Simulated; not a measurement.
# Na2Sc2O4, PBE: a self-consistent calculation at fixed positions

Program: an electronic-structure code (development build), plane waves with its own PAW datasets. The cell is strained, with displaced atoms. It was generated, and needn't be a real material.

## Input

Lengths are in Å, energies in eV and positions fractional. Keys for the starting density, mixing and convergence are left out.

```yaml
crystal:
  lattice:
    - [4.896856, 2.823203, -0.012763]
    - [-1.582815, 2.737518, -0.006381]
    - [-0.030201, -1.855067, 5.583389]
  atoms:
    - { symbol: Na, position: [0.248248, 0.713573, 0.498737] }
    - { symbol: Na, position: [0.751698, 0.24922, 0.496107] }
    - { symbol: Sc, position: [0.992439, 0.992383, 0.0087] }
    - { symbol: Sc, position: [0.501888, 0.501962, 0.012414] }
    - { symbol: O, position: [0.117548, 0.39724, 0.783514] }
    - { symbol: O, position: [0.619807, 0.885734, 0.795677] }
    - { symbol: O, position: [0.360603, 0.10282, 0.214932] }
    - { symbol: O, position: [0.86862, 0.591216, 0.205912] }
kpoints:
  mp_grid: { grid: [3, 6, 3], shift: [0.5, 0.5, 0.0] }
magnetization:
  spin_polarized: false
scf:
  occupations: { method: fermi_dirac }
  lower_state_search: "off"
hamiltonian:
  pseudopotentials: { kind: paw }
  xc: pbe
basis:
  ecutwfc: 420
```

## Result

- Free energy: -9526.7332 eV per cell, -1190.8417 eV per atom (its zero depends on the PAW datasets)
- Energy extrapolated to zero smearing: -9526.7332 eV per cell
- Valence electrons: 64
- k-points at the start of the run: 27
- Spin: not polarised

Electrons near each atom are the smooth valence density's integral over a sphere (radii in Å: Na 1.40, Sc 1.40, O 0.95). The spheres may overlap, only waves up to 11 Å⁻¹ are summed, and the values aren't ionic charges.

| Atom | Electrons |
|---|---|
| Na 1 | 8.43 |
| Na 2 | 8.40 |
| Sc 3 | 9.86 |
| Sc 4 | 9.81 |
| O 5 | 5.64 |
| O 6 | 5.66 |
| O 7 | 5.68 |
| O 8 | 5.71 |

Long-wave Fourier components of the smooth valence density, as the integral over the cell of the density times exp(-iG·r), in electrons:

| h k l | d, Å | Re | Im |
|---|---|---|---|
| 0 0 1 | 5.578 | 7.44 | -1.38 |
| 1 0 0 | 5.569 | 0.45 | 0.36 |
| 1 0 -1 | 4.328 | -0.13 | 0.77 |
| 1 0 1 | 3.642 | -0.24 | 1.05 |
| 0 1 -1 | 3.046 | 2.05 | 0.90 |
| 0 1 0 | 3.039 | -1.91 | 0.19 |
| 0 0 2 | 2.789 | 9.46 | -1.17 |
| 2 0 0 | 2.785 | -1.63 | 0.38 |
| 1 1 -1 | 2.724 | -2.83 | -0.29 |
| 1 -1 0 | 2.724 | -3.31 | 1.44 |
| 1 0 -2 | 2.684 | 0.24 | 1.28 |
| 2 0 -1 | 2.681 | 7.74 | -0.78 |
| 1 -1 1 | 2.623 | 7.26 | -2.27 |
| 1 1 0 | 2.615 | 7.31 | 0.42 |

This state isn't known to be the ground state.
